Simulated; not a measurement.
# MgF5Ga, a composed functional: a self-consistent calculation at fixed positions

Program: an electronic-structure code (development build), plane waves with its own PAW datasets. The cell is a crystal's, with a point defect. It was generated, and needn't be a real material.

## Input

Lengths are in Å, energies in eV and positions fractional. Keys for the starting density, mixing and convergence are left out.

```yaml
crystal:
  lattice:
    - [0.079319, -0.055737, 3.601807]
    - [3.690629, -3.084947, 1.930423]
    - [3.57878, 3.046335, -1.767709]
  atoms:
    - { symbol: Mg, position: [0.007579, 0.999004, 0.999471] }
    - { symbol: F, position: [0.002546, 0.50245, 0.503689] }
    - { symbol: F, position: [0.998461, 0.736085, 0.737863] }
    - { symbol: F, position: [0.996877, 0.263627, 0.264337] }
    - { symbol: Ga, position: [0.503132, 0.501742, 0.501203] }
    - { symbol: F, position: [0.713911, 0.793278, 0.205745] }
    - { symbol: F, position: [0.29789, 0.203486, 0.79448] }
kpoints:
  mp_grid: { grid: [6, 4, 4], shift: [0.5, 0.5, 0.0] }
magnetization:
  spin_polarized: false
scf:
  occupations: { method: fermi_dirac }
  lower_state_search: "off"
hamiltonian:
  pseudopotentials: { kind: paw }
  xc:
    exchange: { pbe: { weight: 1.0, kappa: 0.74, mu: 0.2642 } }
    correlation: pbe
basis:
  ecutwfc: 420
```

## Result

- Free energy: -9783.5130 eV per cell, -1397.6447 eV per atom (its zero depends on the PAW datasets)
- Energy extrapolated to zero smearing: -9783.4150 eV per cell
- Valence electrons: 58
- k-points at the start of the run: 48
- Spin: not polarised

Electrons near each atom are the smooth valence density's integral over a sphere (radii in Å: Mg 1.40, F 0.96, Ga 1.40). The spheres may overlap, only waves up to 11 Å⁻¹ are summed, and the values aren't ionic charges.

| Atom | Electrons |
|---|---|
| Mg 1 | 9.53 |
| F 2 | 6.92 |
| F 3 | 6.74 |
| F 4 | 6.73 |
| Ga 5 | 12.39 |
| F 6 | 6.71 |
| F 7 | 6.71 |

Long-wave Fourier components of the smooth valence density, as its integral over the cell times exp(-iG·r), in electrons:

| h k l | d, Å | Re | Im |
|---|---|---|---|
| 0 1 0 | 4.681 | -6.13 | 0.29 |
| 0 0 1 | 4.637 | -6.10 | 0.25 |
| 0 1 1 | 3.632 | 23.2 | -0.14 |
| 1 1 0 | 3.282 | -1.43 | -0.12 |
| 1 0 -1 | 3.169 | -1.46 | -0.12 |
| 1 1 -1 | 3.138 | 11.5 | 0.19 |
| 1 0 0 | 3.054 | 11.7 | 0.02 |
| 0 1 -1 | 3.037 | 23.2 | 0.02 |
| 1 2 0 | 2.427 | -9.18 | -0.22 |
| 1 1 1 | 2.376 | -8.65 | -0.20 |
| 0 2 0 | 2.341 | 1.79 | -0.41 |
| 1 0 -2 | 2.325 | -8.75 | -0.34 |
| 0 0 2 | 2.319 | 1.77 | -0.15 |
| 1 -1 -1 | 2.301 | -8.42 | -0.33 |

This state isn't known to be the ground state.
